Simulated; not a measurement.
# H2Br2O2, PBEsol: a self-consistent calculation at fixed positions

Program: an electronic-structure code (development build), plane waves with its own PAW datasets. The cell is a known structure type with other elements put in, at an estimated volume. It was generated, and needn't be a real material.

## Input

Lengths are in Å, energies in eV and positions fractional. Keys for the starting density, mixing and convergence are left out.

```yaml
crystal:
  lattice:
    - [3.479706, 0.0, 0.0]
    - [0.0, 3.479706, 0.0]
    - [0.0, 0.0, 6.679777]
  atoms:
    - { symbol: H, position: [0.0, 0.5, 0.1789] }
    - { symbol: H, position: [0.5, 0.0, 0.8211] }
    - { symbol: Br, position: [0.0, 0.5, 0.6183] }
    - { symbol: Br, position: [0.5, 0.0, 0.3817] }
    - { symbol: O, position: [0.0, 0.0, 0.0] }
    - { symbol: O, position: [0.5, 0.5, 0.0] }
kpoints:
  mp_grid: { grid: [5, 5, 3], shift: [0.0, 0.0, 0.5] }
magnetization:
  spin_polarized: false
scf:
  occupations: { method: fermi_dirac }
  lower_state_search: "off"
hamiltonian:
  pseudopotentials: { kind: paw }
  xc: pbesol
basis:
  ecutwfc: 420
```

## Result

- Free energy: -6612.3928 eV per cell, -1102.0655 eV per atom (its zero depends on the PAW datasets)
- Energy extrapolated to zero smearing: -6612.2649 eV per cell
- Valence electrons: 28
- k-points at the start of the run: 12
- Spin: not polarised

Electrons near each atom are the smooth valence density's integral over a sphere (radii in Å: H 0.66, Br 1.40, O 0.95). The spheres may overlap, only waves up to 11 Å⁻¹ are summed, and the values aren't ionic charges.

| Atom | Electrons |
|---|---|
| H 1 | 0.31 |
| H 2 | 0.31 |
| Br 3 | 5.82 |
| Br 4 | 5.82 |
| O 5 | 5.14 |
| O 6 | 5.14 |

Long-wave Fourier components of the smooth valence density, as its integral over the cell times exp(-iG·r), in electrons:

| h k l | d, Å | Re | Im |
|---|---|---|---|
| 0 0 1 | 6.680 | 3.53 | 0.00 |
| 0 0 2 | 3.340 | 9.11 | 0.00 |
| 0 1 1 | 3.086 | 0.00 | -3.11 |
| 0 1 -1 | 3.086 | 0.00 | 3.11 |
| 1 0 1 | 3.086 | 0.00 | 3.11 |
| 1 0 -1 | 3.086 | 0.00 | -3.11 |
| 1 1 0 | 2.461 | 3.23 | 0.00 |
| 1 -1 0 | 2.461 | 3.23 | 0.00 |
| 0 1 2 | 2.410 | 0.00 | 3.78 |
| 0 1 -2 | 2.410 | 0.00 | -3.78 |
| 1 0 2 | 2.410 | 0.00 | -3.78 |
| 1 0 -2 | 2.410 | 0.00 | 3.78 |
| 1 1 1 | 2.309 | 8.64 | 0.00 |
| 1 1 -1 | 2.309 | 8.64 | 0.00 |

This state isn't known to be the ground state.
